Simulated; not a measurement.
# InTbPd2, r2SCAN: a self-consistent calculation at fixed positions

Program: an electronic-structure code (development build), plane waves with its own PAW datasets. The cell is a known structure type with other elements put in, at an estimated volume. It was generated, and needn't be a real material.

## Input

Lengths are in Å, energies in eV and positions fractional. Keys for the starting density, mixing and convergence are left out.

```yaml
crystal:
  lattice:
    - [0.0, 3.355409, 3.355409]
    - [3.355409, 0.0, 3.355409]
    - [3.355409, 3.355409, 0.0]
  atoms:
    - { symbol: In, position: [0.0, 0.0, 0.0] }
    - { symbol: Tb, position: [0.5, 0.5, 0.5] }
    - { symbol: Pd, position: [0.25, 0.25, 0.25] }
    - { symbol: Pd, position: [0.75, 0.75, 0.75] }
kpoints:
  mp_grid: { grid: [5, 5, 5], shift: [0.0, 0.0, 0.0] }
magnetization:
  spin_polarized: false
scf:
  occupations: { method: fermi_dirac }
  lower_state_search: standard
hamiltonian:
  pseudopotentials: { kind: paw }
  xc: r2scan
basis:
  ecutwfc: 500
```

## Result

- Free energy: -29537.8513 eV per cell, -7384.4628 eV per atom (its zero depends on the PAW datasets)
- Energy extrapolated to zero smearing: -29537.7711 eV per cell
- Valence electrons: 68
- k-points at the start of the run: 63 (the crystal's symmetry wasn't imposed)
- Spin: not polarised

Electrons near each atom are the smooth valence density's integral over a sphere (radii in Å: In 1.40, Tb 1.40, Pd 1.40). The spheres may overlap, only waves up to 11 Å⁻¹ are summed, and the values aren't ionic charges.

| Atom | Electrons |
|---|---|
| In 1 | 11.56 |
| Tb 2 | 16.90 |
| Pd 3 | 17.37 |
| Pd 4 | 17.37 |

Long-wave Fourier components of the smooth valence density, as its integral over the cell times exp(-iG·r), in electrons:

| h k l | d, Å | Re | Im |
|---|---|---|---|
| 0 0 1 | 3.874 | -4.53 | 0.00 |
| 0 1 0 | 3.874 | -4.53 | 0.00 |
| 1 0 0 | 3.874 | -4.53 | 0.00 |
| 1 1 1 | 3.874 | -4.53 | 0.00 |
| 0 1 1 | 3.355 | -4.54 | 0.00 |
| 1 0 1 | 3.355 | -4.54 | 0.00 |
| 1 1 0 | 3.355 | -4.54 | 0.00 |
| 1 2 1 | 2.373 | 33.9 | 0.00 |
| 2 1 1 | 2.373 | 33.9 | 0.00 |
| 0 1 -1 | 2.373 | 33.9 | 0.00 |
| 1 0 -1 | 2.373 | 33.9 | 0.00 |
| 1 1 2 | 2.373 | 33.9 | 0.00 |
| 1 -1 0 | 2.373 | 33.9 | 0.00 |
| 0 1 2 | 2.023 | -2.97 | 0.00 |

This state isn't known to be the ground state.
